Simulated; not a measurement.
# Th2Se6Mn2, PBE: a self-consistent calculation at fixed positions

Program: an electronic-structure code (development build), plane waves with its own PAW datasets. The cell is strained, with displaced atoms. It was generated, and needn't be a real material.

## Input

Lengths are in Å, energies in eV and positions fractional. Keys for the starting density, mixing and convergence are left out.

```yaml
crystal:
  lattice:
    - [4.116909, 0.002284, 0.022286]
    - [2.054829, -6.414173, 0.021753]
    - [-0.05136, 0.015404, -9.508801]
  atoms:
    - { symbol: Th, position: [0.831748, 0.497228, 0.74966] }
    - { symbol: Th, position: [0.299273, 0.493994, 0.239501] }
    - { symbol: Se, position: [0.048467, 0.842638, 0.752597] }
    - { symbol: Se, position: [0.928436, 0.157703, 0.255038] }
    - { symbol: Mn, position: [0.028988, 0.013807, 0.98303] }
    - { symbol: Mn, position: [0.034671, 0.961494, 0.495184] }
    - { symbol: Se, position: [0.323121, 0.307014, 0.938579] }
    - { symbol: Se, position: [0.686703, 0.721378, 0.440699] }
    - { symbol: Se, position: [0.67923, 0.693924, 0.059722] }
    - { symbol: Se, position: [0.344319, 0.330028, 0.566805] }
kpoints:
  mp_grid: { grid: [5, 3, 2], shift: [0.0, 0.0, 0.5] }
magnetization:
  spin_polarized: false
scf:
  occupations: { method: fermi_dirac }
  lower_state_search: "off"
hamiltonian:
  pseudopotentials: { kind: paw }
  xc: pbe
basis:
  ecutwfc: 420
```

## Result

- Free energy: -67086.0164 eV per cell, -6708.6016 eV per atom (its zero depends on the PAW datasets)
- Energy extrapolated to zero smearing: -67085.7709 eV per cell
- Valence electrons: 150
- k-points at the start of the run: 15
- Spin: not polarised

Electrons near each atom are the smooth valence density's integral over a sphere (radii in Å: Th 1.40, Se 1.40, Mn 1.40). The spheres may overlap, only waves up to 11 Å⁻¹ are summed, and the values aren't ionic charges.

| Atom | Electrons |
|---|---|
| Th 1 | 8.59 |
| Th 2 | 8.47 |
| Se 3 | 15.12 |
| Se 4 | 15.04 |
| Mn 5 | 14.01 |
| Mn 6 | 14.09 |
| Se 7 | 15.10 |
| Se 8 | 15.01 |
| Se 9 | 15.02 |
| Se 10 | 15.08 |

Long-wave Fourier components of the smooth valence density, as its integral over the cell times exp(-iG·r), in electrons:

| h k l | d, Å | Re | Im |
|---|---|---|---|
| 0 0 1 | 9.508 | 0.54 | 1.96 |
| 0 1 0 | 6.415 | 5.10 | 3.16 |
| 0 1 -1 | 5.326 | 2.71 | -4.31 |
| 0 1 1 | 5.310 | -4.50 | -6.22 |
| 0 0 2 | 4.754 | 22.2 | 3.05 |
| 1 0 0 | 3.921 | 24.8 | -2.25 |
| 1 1 0 | 3.919 | 8.70 | 3.61 |
| 0 1 -2 | 3.826 | 8.40 | -3.46 |
| 0 1 2 | 3.814 | 8.37 | 11.6 |
| 1 1 -1 | 3.638 | 15.8 | -3.52 |
| 1 0 -1 | 3.637 | -15.5 | -5.88 |
| 1 0 1 | 3.613 | 16.4 | 3.35 |
| 1 1 1 | 3.609 | -19.0 | -8.98 |
| 0 2 0 | 3.208 | -14.1 | 9.43 |

This state isn't known to be the ground state.
